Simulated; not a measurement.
# Al3Er2B2, r2SCAN: a self-consistent calculation at fixed positions

Program: an electronic-structure code (development build), plane waves with its own PAW datasets. The cell is a known structure type with other elements put in, at an estimated volume. It was generated, and needn't be a real material.

## Input

Lengths are in Å, energies in eV and positions fractional. Keys for the starting density, mixing and convergence are left out.

```yaml
crystal:
  lattice:
    - [0.0, 3.83931101, 0.0]
    - [4.81883331, -1.91965601, 0.0]
    - [1.16222296, 0.0, -6.16979376]
  atoms:
    - { symbol: Al, position: [0.3052, 0.6104, 0.8659] }
    - { symbol: Al, position: [0.6948, 0.3896, 0.1341] }
    - { symbol: Er, position: [0.61937, 0.23874, 0.67742] }
    - { symbol: Er, position: [0.38063, 0.76126, 0.32258] }
    - { symbol: B, position: [0.0936, 0.1872, 0.3617] }
    - { symbol: B, position: [0.9064, 0.8128, 0.6383] }
    - { symbol: Al, position: [0.0, 0.0, 0.0] }
kpoints:
  mp_grid: { grid: [5, 4, 3], shift: [0.5, 0.5, 0.0] }
magnetization:
  spin_polarized: false
scf:
  occupations: { method: fermi_dirac }
  lower_state_search: standard
hamiltonian:
  pseudopotentials: { kind: paw }
  xc: r2scan
basis:
  ecutwfc: 500
```

## Result

- Free energy: -26128.5392 eV per cell, -3732.6485 eV per atom (its zero depends on the PAW datasets)
- Energy extrapolated to zero smearing: -26128.1703 eV per cell
- Valence electrons: 59
- k-points at the start of the run: 30
- Spin: not polarised

Electrons near each atom are the smooth valence density's integral over a sphere (radii in Å: Al 1.40, Er 1.40, B 1.15). The spheres may overlap, only waves up to 11 Å⁻¹ are summed, and the values aren't ionic charges.

| Atom | Electrons |
|---|---|
| Al 1 | 2.22 |
| Al 2 | 2.22 |
| Er 3 | 20.09 |
| Er 4 | 20.09 |
| B 5 | 2.50 |
| B 6 | 2.50 |
| Al 7 | 2.19 |

Long-wave Fourier components of the smooth valence density, as its integral over the cell times exp(-iG·r), in electrons:

| h k l | d, Å | Re | Im |
|---|---|---|---|
| 0 0 1 | 6.170 | -15.6 | 0.00 |
| 0 1 0 | 4.736 | 3.43 | 0.00 |
| 0 1 1 | 4.146 | 24.8 | 0.00 |
| 1 0 0 | 3.558 | -20.3 | 0.00 |
| 1 -1 0 | 3.558 | -20.3 | 0.00 |
| 0 1 -1 | 3.460 | -27.0 | 0.00 |
| 1 0 1 | 3.179 | -10.4 | 0.00 |
| 1 -1 -1 | 3.179 | -10.5 | 0.00 |
| 0 0 2 | 3.085 | -18.2 | 0.00 |
| 1 0 -1 | 2.994 | 26.3 | 0.00 |
| 1 -1 1 | 2.994 | 26.3 | 0.00 |
| 0 1 2 | 2.836 | -21.1 | 0.00 |
| 1 1 0 | 2.438 | 15.4 | 0.00 |
| 1 -2 0 | 2.438 | 15.4 | 0.00 |

This state isn't known to be the ground state.
